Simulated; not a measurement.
# Sn8Al4, a composed functional: a self-consistent calculation at fixed positions

Program: an electronic-structure code (development build), plane waves with its own PAW datasets. The cell is a known structure type with other elements put in, at an estimated volume. It was generated, and needn't be a real material.

## Input

Lengths are in Å, energies in eV and positions fractional. Keys for the starting density, mixing and convergence are left out.

```yaml
crystal:
  lattice:
    - [-4.702719, 2.718636, 0.0]
    - [0.0, 2.718636, 9.252283]
    - [4.702719, 2.718636, 0.0]
  atoms:
    - { symbol: Sn, position: [0.83362, 0.0, 0.16638] }
    - { symbol: Sn, position: [0.16638, 0.0, 0.83362] }
    - { symbol: Sn, position: [0.91638, 0.5, 0.08362] }
    - { symbol: Sn, position: [0.58362, 0.5, 0.41638] }
    - { symbol: Sn, position: [0.58347, 0.83306, 0.58347] }
    - { symbol: Sn, position: [0.41653, 0.16694, 0.41653] }
    - { symbol: Sn, position: [0.16653, 0.66694, 0.66653] }
    - { symbol: Sn, position: [0.33347, 0.33306, 0.83347] }
    - { symbol: Al, position: [0.87252, 0.25496, 0.87252] }
    - { symbol: Al, position: [0.12748, 0.74504, 0.12748] }
    - { symbol: Al, position: [0.87748, 0.24504, 0.37748] }
    - { symbol: Al, position: [0.62252, 0.75496, 0.12252] }
kpoints:
  mp_grid: { grid: [4, 2, 4], shift: [0.5, 0.5, 0.5] }
magnetization:
  spin_polarized: false
scf:
  occupations: { method: fermi_dirac }
  lower_state_search: "off"
hamiltonian:
  pseudopotentials: { kind: paw }
  xc: { exchange: r2scan, correlation: pbe }
basis:
  ecutwfc: 500
```

## Result

- Free energy: -50462.5801 eV per cell, -4205.2150 eV per atom (its zero depends on the PAW datasets)
- Energy extrapolated to zero smearing: -50462.5154 eV per cell
- Valence electrons: 124
- k-points at the start of the run: 10
- Spin: not polarised

Electrons near each atom are the smooth valence density's integral over a sphere (radii in Å: Sn 1.40, Al 1.40). The spheres may overlap, only waves up to 11 Å⁻¹ are summed, and the values aren't ionic charges.

| Atom | Electrons |
|---|---|
| Sn 1 | 12.34 |
| Sn 2 | 12.33 |
| Sn 3 | 12.34 |
| Sn 4 | 12.33 |
| Sn 5 | 12.33 |
| Sn 6 | 12.33 |
| Sn 7 | 12.33 |
| Sn 8 | 12.33 |
| Al 9 | 2.34 |
| Al 10 | 2.34 |
| Al 11 | 2.34 |
| Al 12 | 2.34 |

Long-wave Fourier components of the smooth valence density, as its integral over the cell times exp(-iG·r), in electrons:

| h k l | d, Å | Re | Im |
|---|---|---|---|
| 0 2 0 | 4.626 | 15.4 | 0.00 |
| 0 0 1 | 4.562 | -5.72 | 5.72 |
| 0 1 1 | 4.562 | -5.73 | -5.73 |
| 1 0 0 | 4.562 | -5.72 | -5.72 |
| 1 1 0 | 4.562 | -5.73 | 5.73 |
| 1 1 -1 | 4.192 | -0.07 | 0.00 |
| 1 -1 -1 | 4.192 | -0.07 | 0.00 |
| 0 1 -1 | 3.742 | 8.13 | -8.13 |
| 0 2 1 | 3.742 | 8.13 | -8.13 |
| 1 2 0 | 3.742 | 8.13 | 8.13 |
| 1 -1 0 | 3.742 | 8.13 | -8.13 |
| 0 2 -1 | 2.909 | 21.2 | 21.2 |
| 0 3 1 | 2.909 | 21.2 | 21.2 |
| 1 3 0 | 2.909 | 21.2 | -21.2 |

This state isn't known to be the ground state.
